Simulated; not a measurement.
# Y2Ba2P2O6, a composed functional: a self-consistent calculation at fixed positions

Program: an electronic-structure code (development build), plane waves with its own PAW datasets. The cell is a known structure type with other elements put in, at an estimated volume. It was generated, and needn't be a real material.

## Input

Lengths are in Å, energies in eV and positions fractional. Keys for the starting density, mixing and convergence are left out.

```yaml
crystal:
  lattice:
    - [5.580924, 0.0, 0.0]
    - [-2.790462, 4.833224, 0.0]
    - [0.0, 0.0, 13.498148]
  atoms:
    - { symbol: "Y", position: [0.3333, 0.6667, 0.305] }
    - { symbol: "Y", position: [0.6666, 0.3333, 0.805] }
    - { symbol: Ba, position: [0.3333, 0.6667, 0.0] }
    - { symbol: Ba, position: [0.6666, 0.3333, 0.5] }
    - { symbol: P, position: [0.0, 0.0, 0.422] }
    - { symbol: P, position: [0.0, 0.0, 0.922] }
    - { symbol: O, position: [0.137, 0.863, 0.425] }
    - { symbol: O, position: [0.274, 0.137, 0.925] }
    - { symbol: O, position: [0.137, 0.274, 0.425] }
    - { symbol: O, position: [0.863, 0.137, 0.925] }
    - { symbol: O, position: [0.726, 0.863, 0.425] }
    - { symbol: O, position: [0.863, 0.726, 0.925] }
kpoints:
  mp_grid: { grid: [4, 4, 2], shift: [0.0, 0.0, 0.5] }
magnetization:
  spin_polarized: false
scf:
  occupations: { method: fermi_dirac, width: 0.1387 }
  lower_state_search: "off"
hamiltonian:
  pseudopotentials: { kind: paw }
  xc:
    exchange: { pbe: { weight: 1.0, kappa: 0.64, mu: 0.1155 } }
    correlation: pbesol
basis:
  ecutwfc: 420
```

## Result

- Free energy: -24111.5244 eV per cell, -2009.2937 eV per atom (its zero depends on the PAW datasets)
- Energy extrapolated to zero smearing: -24111.2211 eV per cell
- Valence electrons: 88
- k-points at the start of the run: 10
- Spin: not polarised

Electrons near each atom are the smooth valence density's integral over a sphere (radii in Å: Y 1.40, Ba 1.40, P 1.39, O 0.95). The spheres may overlap, only waves up to 11 Å⁻¹ are summed, and the values aren't ionic charges.

| Atom | Electrons |
|---|---|
| Y 1 | 8.67 |
| Y 2 | 8.67 |
| Ba 3 | 7.32 |
| Ba 4 | 7.32 |
| P 5 | 12.16 |
| P 6 | 12.16 |
| O 7 | 6.11 |
| O 8 | 6.11 |
| O 9 | 6.11 |
| O 10 | 6.11 |
| O 11 | 6.11 |
| O 12 | 6.11 |

Long-wave Fourier components of the smooth valence density, as its integral over the cell times exp(-iG·r), in electrons:

| h k l | d, Å | Re | Im |
|---|---|---|---|
| 0 0 2 | 6.749 | 25.2 | 45.3 |
| 0 1 0 | 4.833 | 4.95 | 0.00 |
| 1 0 0 | 4.833 | 4.94 | 0.00 |
| 1 -1 0 | 4.833 | 4.94 | 0.00 |
| 0 1 1 | 4.550 | 14.4 | 0.90 |
| 0 1 -1 | 4.550 | -14.4 | 0.90 |
| 1 0 1 | 4.550 | -14.4 | -0.90 |
| 1 0 -1 | 4.550 | 14.4 | -0.89 |
| 1 -1 1 | 4.550 | 14.4 | 0.90 |
| 1 -1 -1 | 4.550 | -14.4 | 0.89 |
| 0 1 2 | 3.929 | 9.79 | 9.32 |
| 0 1 -2 | 3.929 | 9.79 | -9.32 |
| 1 0 2 | 3.929 | 9.79 | 9.32 |
| 1 0 -2 | 3.929 | 9.79 | -9.32 |

This state isn't known to be the ground state.
